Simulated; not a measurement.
# Cl4Ge8, PBE: a self-consistent calculation at fixed positions

Program: an electronic-structure code (development build), plane waves with its own PAW datasets. The cell is disordered. It was generated, and needn't be a real material.

## Input

Lengths are in Å, energies in eV and positions fractional. Keys for the starting density, mixing and convergence are left out.

```yaml
crystal:
  lattice:
    - [6.897265, -0.714891, -0.667242]
    - [0.279158, 7.252445, 1.170523]
    - [0.346521, -0.270078, 4.917545]
  atoms:
    - { symbol: Cl, position: [0.595318, 0.926334, 0.044977] }
    - { symbol: Cl, position: [0.35052, 0.156053, 0.438178] }
    - { symbol: Cl, position: [0.353983, 0.322954, 0.882074] }
    - { symbol: Cl, position: [0.682978, 0.003417, 0.533755] }
    - { symbol: Ge, position: [0.58969, 0.444306, 0.283966] }
    - { symbol: Ge, position: [0.216422, 0.823663, 0.644718] }
    - { symbol: Ge, position: [0.276038, 0.661473, 0.165296] }
    - { symbol: Ge, position: [0.877933, 0.732693, 0.347907] }
    - { symbol: Ge, position: [0.000588, 0.102119, 0.179804] }
    - { symbol: Ge, position: [0.923597, 0.472269, 0.979804] }
    - { symbol: Ge, position: [0.071087, 0.388186, 0.508497] }
    - { symbol: Ge, position: [0.587797, 0.636609, 0.748638] }
kpoints:
  mp_grid: { grid: [3, 3, 4], shift: [0.0, 0.0, 0.0] }
magnetization:
  spin_polarized: false
scf:
  occupations: { method: fermi_dirac }
  lower_state_search: "off"
hamiltonian:
  pseudopotentials: { kind: paw }
  xc: pbe
basis:
  ecutwfc: 420
```

## Result

- Free energy: -38674.5530 eV per cell, -3222.8794 eV per atom (its zero depends on the PAW datasets)
- Energy extrapolated to zero smearing: -38674.4656 eV per cell
- Valence electrons: 140
- k-points at the start of the run: 19
- Spin: not polarised

Electrons near each atom are the smooth valence density's integral over a sphere (radii in Å: Cl 1.28, Ge 1.40). The spheres may overlap, only waves up to 11 Å⁻¹ are summed, and the values aren't ionic charges.

| Atom | Electrons |
|---|---|
| Cl 1 | 6.19 |
| Cl 2 | 6.22 |
| Cl 3 | 6.22 |
| Cl 4 | 6.20 |
| Ge 5 | 12.64 |
| Ge 6 | 12.55 |
| Ge 7 | 12.67 |
| Ge 8 | 12.67 |
| Ge 9 | 12.44 |
| Ge 10 | 12.73 |
| Ge 11 | 12.68 |
| Ge 12 | 12.60 |

Long-wave Fourier components of the smooth valence density, as its integral over the cell times exp(-iG·r), in electrons:

| h k l | d, Å | Re | Im |
|---|---|---|---|
| 0 1 0 | 7.287 | -22.7 | 14.3 |
| 1 0 0 | 6.944 | 8.79 | -3.12 |
| 1 -1 0 | 5.233 | 3.10 | 3.13 |
| 0 0 1 | 4.908 | -6.77 | -17.6 |
| 1 1 0 | 4.844 | 0.12 | -11.5 |
| 0 1 1 | 4.287 | -12.6 | -1.45 |
| 1 0 -1 | 4.031 | -7.70 | 16.0 |
| 1 0 1 | 3.986 | 3.95 | -7.48 |
| 0 1 -1 | 3.885 | -0.07 | -2.39 |
| 1 -1 -1 | 3.743 | -2.51 | 14.9 |
| 0 2 0 | 3.644 | 2.57 | -0.35 |
| 1 1 1 | 3.560 | 17.7 | -16.7 |
| 2 0 0 | 3.472 | 9.43 | -7.72 |
| 1 -1 1 | 3.437 | -6.69 | -0.99 |

This state isn't known to be the ground state.
